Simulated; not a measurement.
# P8Cu4Y3, PBE: a self-consistent calculation at fixed positions

Program: an electronic-structure code (development build), plane waves with its own PAW datasets. The cell is a crystal's, with a point defect. It was generated, and needn't be a real material.

## Input

Lengths are in Å, energies in eV and positions fractional. Keys for the starting density, mixing and convergence are left out.

```yaml
crystal:
  lattice:
    - [5.46534, 5.404619, -0.083844]
    - [2.642528, -2.61313, -0.008832]
    - [0.093006, 0.059988, -9.841374]
  atoms:
    - { symbol: P, position: [0.122068, 0.293342, 0.969779] }
    - { symbol: P, position: [0.634647, 0.227907, 0.018696] }
    - { symbol: P, position: [0.375712, 0.778344, 0.026981] }
    - { symbol: P, position: [0.873869, 0.685461, 0.962445] }
    - { symbol: Cu, position: [0.117596, 0.225328, 0.511645] }
    - { symbol: Cu, position: [0.671895, 0.179701, 0.491084] }
    - { symbol: Cu, position: [0.32626, 0.74033, 0.487922] }
    - { symbol: Cu, position: [0.925011, 0.753966, 0.502136] }
    - { symbol: "Y", position: [0.098456, 0.761561, 0.759717] }
    - { symbol: "Y", position: [0.653909, 0.76052, 0.79657] }
    - { symbol: "Y", position: [0.865796, 0.22381, 0.259932] }
    - { symbol: P, position: [0.099221, 0.7245, 0.343907] }
    - { symbol: P, position: [0.591121, 0.734969, 0.327189] }
    - { symbol: P, position: [0.392175, 0.191908, 0.655335] }
    - { symbol: P, position: [0.85983, 0.244341, 0.679277] }
kpoints:
  mp_grid: { grid: [3, 5, 2], shift: [0.0, 0.5, 0.5] }
magnetization:
  spin_polarized: false
scf:
  occupations: { method: fermi_dirac }
  lower_state_search: "off"
hamiltonian:
  pseudopotentials: { kind: paw }
  xc: pbe
basis:
  ecutwfc: 420
```

## Result

- Free energy: -44096.3520 eV per cell, -2939.7568 eV per atom (its zero depends on the PAW datasets)
- Energy extrapolated to zero smearing: -44096.2201 eV per cell
- Valence electrons: 149
- k-points at the start of the run: 15
- Spin: not polarised

Electrons near each atom are the smooth valence density's integral over a sphere (radii in Å: P 1.39, Cu 1.40, Y 1.40). The spheres may overlap, only waves up to 11 Å⁻¹ are summed, and the values aren't ionic charges.

| Atom | Electrons |
|---|---|
| P 1 | 4.35 |
| P 2 | 4.32 |
| P 3 | 4.05 |
| P 4 | 4.65 |
| Cu 5 | 18.87 |
| Cu 6 | 18.61 |
| Cu 7 | 18.68 |
| Cu 8 | 19.11 |
| Y 9 | 9.10 |
| Y 10 | 9.17 |
| Y 11 | 8.97 |
| P 12 | 4.97 |
| P 13 | 4.29 |
| P 14 | 4.43 |
| P 15 | 4.82 |

Long-wave Fourier components of the smooth valence density, as its integral over the cell times exp(-iG·r), in electrons:

| h k l | d, Å | Re | Im |
|---|---|---|---|
| 0 0 1 | 9.839 | -62.1 | 9.51 |
| 1 0 0 | 7.684 | 20.8 | 6.07 |
| 1 0 1 | 6.122 | -9.04 | 6.67 |
| 1 0 -1 | 5.993 | -17.2 | 5.10 |
| 0 0 2 | 4.920 | 50.9 | 9.09 |
| 1 0 2 | 4.185 | 0.00 | -11.7 |
| 1 0 -2 | 4.103 | 8.79 | -8.90 |
| 2 0 0 | 3.842 | -6.42 | -8.84 |
| 0 1 0 | 3.716 | 10.1 | 8.17 |
| 2 0 1 | 3.606 | 16.2 | 1.10 |
| 2 0 -1 | 3.553 | -5.65 | -0.10 |
| 0 1 1 | 3.482 | -18.1 | 1.22 |
| 0 1 -1 | 3.471 | -0.62 | 0.04 |
| 1 1 0 | 3.360 | 10.2 | 4.97 |

This state isn't known to be the ground state.
